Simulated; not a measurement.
# OCH2, revPBE: a self-consistent calculation at fixed positions

Program: an electronic-structure code (development build), plane waves with its own PAW datasets. The system is an isolated atom, molecule or cluster in a periodic box.

## Input

Lengths are in Å, energies in eV and positions fractional. Keys for the starting density, mixing and convergence are left out.

```yaml
crystal:
  lattice:
    - [10.711475, 0.0, 0.0]
    - [0.0, 9.870121, 0.0]
    - [0.0, 0.0, 10.474464]
  atoms:
    - { symbol: O, position: [0.523030637, 0.482001285, 0.568125204], spin: 0.0 }
    - { symbol: C, position: [0.493530878, 0.506136739, 0.435860269], spin: 2.0 }
    - { symbol: H, position: [0.591202244, 0.560777782, 0.57719016], spin: 0.0 }
    - { symbol: H, position: [0.408797756, 0.439222218, 0.42280984], spin: 0.0 }
kpoints:
  mp_grid: { grid: [1, 1, 1], shift: [0.0, 0.0, 0.0] }
magnetization:
  spin_polarized: true
scf:
  occupations: { method: fermi_dirac, width: 0.0475 }
hamiltonian:
  pseudopotentials: { kind: paw }
  xc: revpbe
basis:
  ecutwfc: 420
```

## Result

- Free energy: -848.8516 eV per cell, -212.2129 eV per atom (its zero depends on the PAW datasets)
- Energy extrapolated to zero smearing: -848.8516 eV per cell
- Valence electrons: 12
- k-points at the start of the run: 1
- Spin: collinear, with every site's spin moment under 0.01 μB

Electrons near each atom are the smooth valence density's integral over a sphere (radii in Å: O 0.95, C 1.06, H 0.66). The spheres may overlap, only waves up to 11 Å⁻¹ are summed, and the values aren't ionic charges.

| Atom | Electrons |
|---|---|
| O 1 | 5.77 |
| C 2 | 3.89 |
| H 3 | 0.82 |
| H 4 | 0.86 |

Long-wave Fourier components of the smooth valence density, as its integral over the cell times exp(-iG·r), in electrons:

| h k l | d, Å | Re | Im |
|---|---|---|---|
| 1 0 0 | 10.711 | -11.2 | 0.66 |
| 0 0 1 | 10.475 | -10.4 | 0.81 |
| 0 1 0 | 9.870 | -11.3 | -0.53 |
| 1 0 1 | 7.489 | 9.05 | -1.40 |
| 1 0 -1 | 7.489 | 10.5 | 0.24 |
| 1 1 0 | 7.258 | 10.4 | -0.15 |
| 1 -1 0 | 7.258 | 10.8 | -1.13 |
| 0 1 1 | 7.183 | 10.0 | -0.34 |
| 0 1 -1 | 7.183 | 9.69 | 1.31 |
| 1 1 1 | 5.966 | -8.57 | 1.03 |
| 1 1 -1 | 5.966 | -9.58 | -0.80 |
| 1 -1 1 | 5.966 | -8.56 | 1.76 |
| 1 -1 -1 | 5.966 | -10.3 | 0.27 |
| 2 0 0 | 5.356 | 9.30 | -1.23 |

This state isn't known to be the ground state.
